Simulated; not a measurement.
# As2Ti2, a composed functional: a self-consistent calculation at fixed positions

Program: an electronic-structure code (development build), plane waves with its own PAW datasets. The cell is a known structure type with other elements put in, at an estimated volume. It was generated, and needn't be a real material.

## Input

Lengths are in Å, energies in eV and positions fractional. Keys for the starting density, mixing and convergence are left out.

```yaml
crystal:
  lattice:
    - [3.528063, 0.0, 0.0]
    - [-1.764032, 3.055394, 0.0]
    - [0.0, 0.0, 5.781088]
  atoms:
    - { symbol: As, position: [0.0, 0.0, 0.0] }
    - { symbol: As, position: [0.0, 0.0, 0.5] }
    - { symbol: Ti, position: [0.3333, 0.6667, 0.25] }
    - { symbol: Ti, position: [0.6666, 0.3333, 0.75] }
kpoints:
  mp_grid: { grid: [6, 6, 3], shift: [0.0, 0.0, 0.0] }
magnetization:
  spin_polarized: false
scf:
  occupations: { method: fermi_dirac }
  lower_state_search: "off"
hamiltonian:
  pseudopotentials: { kind: paw }
  xc: { exchange: r2scan, correlation: pbe }
basis:
  ecutwfc: 500
```

## Result

- Free energy: -14739.3764 eV per cell, -3684.8441 eV per atom (its zero depends on the PAW datasets)
- Energy extrapolated to zero smearing: -14739.3298 eV per cell
- Valence electrons: 54
- k-points at the start of the run: 26
- Spin: not polarised

Electrons near each atom are the smooth valence density's integral over a sphere (radii in Å: As 1.40, Ti 1.40). The spheres may overlap, only waves up to 11 Å⁻¹ are summed, and the values aren't ionic charges.

| Atom | Electrons |
|---|---|
| As 1 | 14.69 |
| As 2 | 14.69 |
| Ti 3 | 11.19 |
| Ti 4 | 11.19 |

Long-wave Fourier components of the smooth valence density, as its integral over the cell times exp(-iG·r), in electrons:

| h k l | d, Å | Re | Im |
|---|---|---|---|
| 0 1 0 | 3.055 | 13.1 | 0.00 |
| 1 -1 0 | 3.055 | 13.1 | 0.00 |
| 1 0 0 | 3.055 | 13.1 | 0.00 |
| 0 0 2 | 2.890 | 5.69 | 0.00 |
| 0 1 1 | 2.701 | 11.5 | 0.00 |
| 0 1 -1 | 2.701 | -11.5 | 0.00 |
| 1 -1 1 | 2.701 | 11.5 | 0.00 |
| 1 -1 -1 | 2.701 | -11.5 | 0.00 |
| 1 0 1 | 2.701 | -11.5 | 0.00 |
| 1 0 -1 | 2.701 | 11.5 | 0.00 |
| 0 1 2 | 2.100 | 20.1 | 0.00 |
| 0 1 -2 | 2.100 | 20.1 | 0.00 |
| 1 0 2 | 2.100 | 20.1 | 0.00 |
| 1 0 -2 | 2.100 | 20.1 | 0.00 |

This state isn't known to be the ground state.
